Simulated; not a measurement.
# Cu2S8K4Nb2, r2SCAN: a self-consistent calculation at fixed positions

Program: an electronic-structure code (development build), plane waves with its own PAW datasets. The cell is a slab in vacuum. It was generated, and needn't be a real material.

## Input

Lengths are in Å, energies in eV and positions fractional. Keys for the starting density, mixing and convergence are left out.

```yaml
crystal:
  lattice:
    - [12.466722, 0.0, 0.0]
    - [1.726171, 10.611013, 0.0]
    - [0.0, 0.0, 20.07756881]
  atoms:
    - { symbol: Cu, position: [0.238024, 0.025361, 0.51815268] }
    - { symbol: Cu, position: [0.713478, 0.380878, 0.5491017] }
    - { symbol: S, position: [0.362377, 0.025602, 0.43217717] }
    - { symbol: S, position: [0.376129, 0.356289, 0.44541108] }
    - { symbol: S, position: [0.106129, 0.211964, 0.5178805] }
    - { symbol: S, position: [0.142401, 0.840659, 0.50066352] }
    - { symbol: S, position: [0.637116, 0.804772, 0.46986817] }
    - { symbol: S, position: [0.627329, 0.460951, 0.46073192] }
    - { symbol: S, position: [0.8459, 0.193268, 0.55439683] }
    - { symbol: S, position: [0.814286, 0.558867, 0.57664197] }
    - { symbol: K, position: [0.595909, 0.157668, 0.45711675] }
    - { symbol: K, position: [0.8587, 0.903596, 0.57053616] }
    - { symbol: K, position: [0.382708, 0.692319, 0.43601308] }
    - { symbol: K, position: [0.095232, 0.532402, 0.50165912] }
    - { symbol: Nb, position: [0.244817, 0.217479, 0.42335803] }
    - { symbol: Nb, position: [0.727967, 0.60948, 0.49062934] }
kpoints:
  mp_grid: { grid: [2, 2, 1], shift: [0.0, 0.5, 0.0] }
magnetization:
  spin_polarized: false
scf:
  occupations: { method: fermi_dirac }
  lower_state_search: "off"
hamiltonian:
  pseudopotentials: { kind: paw }
  xc: r2scan
efield:
  axis: 3
  dipole_correction: true
basis:
  ecutwfc: 500
```

## Result

- Free energy: -35811.6331 eV per cell, -2238.2271 eV per atom (its zero depends on the PAW datasets)
- Energy extrapolated to zero smearing: -35811.3929 eV per cell
- Valence electrons: 148
- k-points at the start of the run: 2
- Spin: not polarised

Electrons near each atom are the smooth valence density's integral over a sphere (radii in Å: Cu 1.40, S 1.32, K 1.40, Nb 1.40). The spheres may overlap, only waves up to 11 Å⁻¹ are summed, and the values aren't ionic charges.

| Atom | Electrons |
|---|---|
| Cu 1 | 18.34 |
| Cu 2 | 18.51 |
| S 3 | 5.33 |
| S 4 | 5.21 |
| S 5 | 5.13 |
| S 6 | 5.10 |
| S 7 | 5.34 |
| S 8 | 5.47 |
| S 9 | 5.08 |
| S 10 | 5.61 |
| K 11 | 7.78 |
| K 12 | 7.78 |
| K 13 | 7.78 |
| K 14 | 7.78 |
| Nb 15 | 11.13 |
| Nb 16 | 11.76 |

Long-wave Fourier components of the smooth valence density, as its integral over the cell times exp(-iG·r), in electrons:

| h k l | d, Å | Re | Im |
|---|---|---|---|
| 0 0 1 | 20.078 | -139 | -2.13 |
| 1 0 0 | 12.305 | -6.94 | 2.44 |
| 0 1 0 | 10.611 | -2.04 | -18.0 |
| 1 0 1 | 10.491 | -10.6 | 10.4 |
| 1 0 -1 | 10.491 | 22.9 | -14.8 |
| 0 0 2 | 10.039 | 116 | 3.02 |
| 0 1 1 | 9.381 | 0.71 | 14.6 |
| 0 1 -1 | 9.381 | 3.20 | 18.0 |
| 1 1 0 | 8.762 | -1.58 | -35.9 |
| 1 1 1 | 8.030 | 3.85 | 43.5 |
| 1 1 -1 | 8.030 | -1.83 | 25.7 |
| 1 0 2 | 7.779 | 24.6 | -20.9 |
| 1 0 -2 | 7.779 | -32.6 | 23.8 |
| 1 -1 0 | 7.465 | 12.1 | -41.4 |

This state isn't known to be the ground state.
